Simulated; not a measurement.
# Cr2O4H2, r2SCAN: a self-consistent calculation at fixed positions

Program: an electronic-structure code (development build), plane waves with its own PAW datasets. The cell is a known structure type with other elements put in, at an estimated volume. It was generated, and needn't be a real material.

## Input

Lengths are in Å, energies in eV and positions fractional. Keys for the starting density, mixing and convergence are left out.

```yaml
crystal:
  lattice:
    - [2.99069355, 0.0, 0.0]
    - [-1.49534677, 2.59002076, 0.0]
    - [0.0, -3.45335434, 9.00380103]
  atoms:
    - { symbol: Cr, position: [0.0, 0.0, 0.0], spin: 3.0 }
    - { symbol: Cr, position: [0.0, 0.0, 0.5], spin: -3.0 }
    - { symbol: O, position: [0.6, 0.2, 0.4] }
    - { symbol: O, position: [0.6, 0.2, 0.9] }
    - { symbol: O, position: [0.4091, 0.8182, 0.11365] }
    - { symbol: O, position: [0.4091, 0.8182, 0.61365] }
    - { symbol: H, position: [0.4868, 0.9736, 0.2302] }
    - { symbol: H, position: [0.4868, 0.9736, 0.7302] }
kpoints:
  mp_grid: { grid: [7, 7, 2], shift: [0.0, 0.0, 0.5] }
magnetization:
  spin_polarized: true
scf:
  occupations: { method: cold, width: 0.1544 }
hamiltonian:
  pseudopotentials: { kind: paw }
  xc: r2scan
basis:
  ecutwfc: 500
```

## Result

- Free energy: -9076.5727 eV per cell, -1134.5716 eV per atom (its zero depends on the PAW datasets)
- Energy extrapolated to zero smearing: -9076.5727 eV per cell
- Valence electrons: 54
- k-points at the start of the run: 28
- Spin: collinear
- Total spin moment of the cell: about 0.0 μB

Electrons near each atom are the smooth valence density's integral over a sphere (radii in Å: Cr 1.40, O 0.95, H 0.66). The spheres may overlap, only waves up to 11 Å⁻¹ are summed, and the values aren't ionic charges. The spin moments are the program's own, from other spheres that don't overlap.

| Atom | Electrons | Spin moment, μB |
|---|---|---|
| Cr 1 | 14.18 | 2.41 |
| Cr 2 | 14.18 | -2.41 |
| O 3 | 5.81 | -0.01 |
| O 4 | 5.81 | 0.01 |
| O 5 | 5.93 | 0.00 |
| O 6 | 5.93 | 0.00 |
| H 7 | 0.88 | 0.00 |
| H 8 | 0.88 | 0.00 |

Long-wave Fourier components of the smooth valence density, as the integral over the cell of the density times exp(-iG·r), in electrons:

| h k l | d, Å | Re | Im |
|---|---|---|---|
| 0 0 2 | 4.502 | 26.0 | -0.71 |
| 1 0 0 | 2.544 | 2.52 | 0.34 |
| 1 -1 0 | 2.544 | 2.52 | -0.34 |
| 0 1 -2 | 2.544 | 2.52 | -0.34 |
| 0 1 0 | 2.418 | 22.2 | -0.21 |
| 1 0 -2 | 2.418 | 22.2 | 0.21 |
| 1 -1 2 | 2.418 | 22.2 | -0.21 |
| 0 0 4 | 2.251 | 3.02 | 2.49 |
| 1 0 2 | 2.055 | 5.03 | 1.35 |
| 1 -1 -2 | 2.055 | 5.03 | -1.35 |
| 0 1 -4 | 2.055 | 5.03 | -1.35 |
| 0 1 2 | 1.869 | 22.7 | -1.86 |
| 1 0 -4 | 1.869 | 22.7 | 1.86 |
| 1 -1 4 | 1.869 | 22.7 | -1.86 |

This state isn't known to be the ground state.
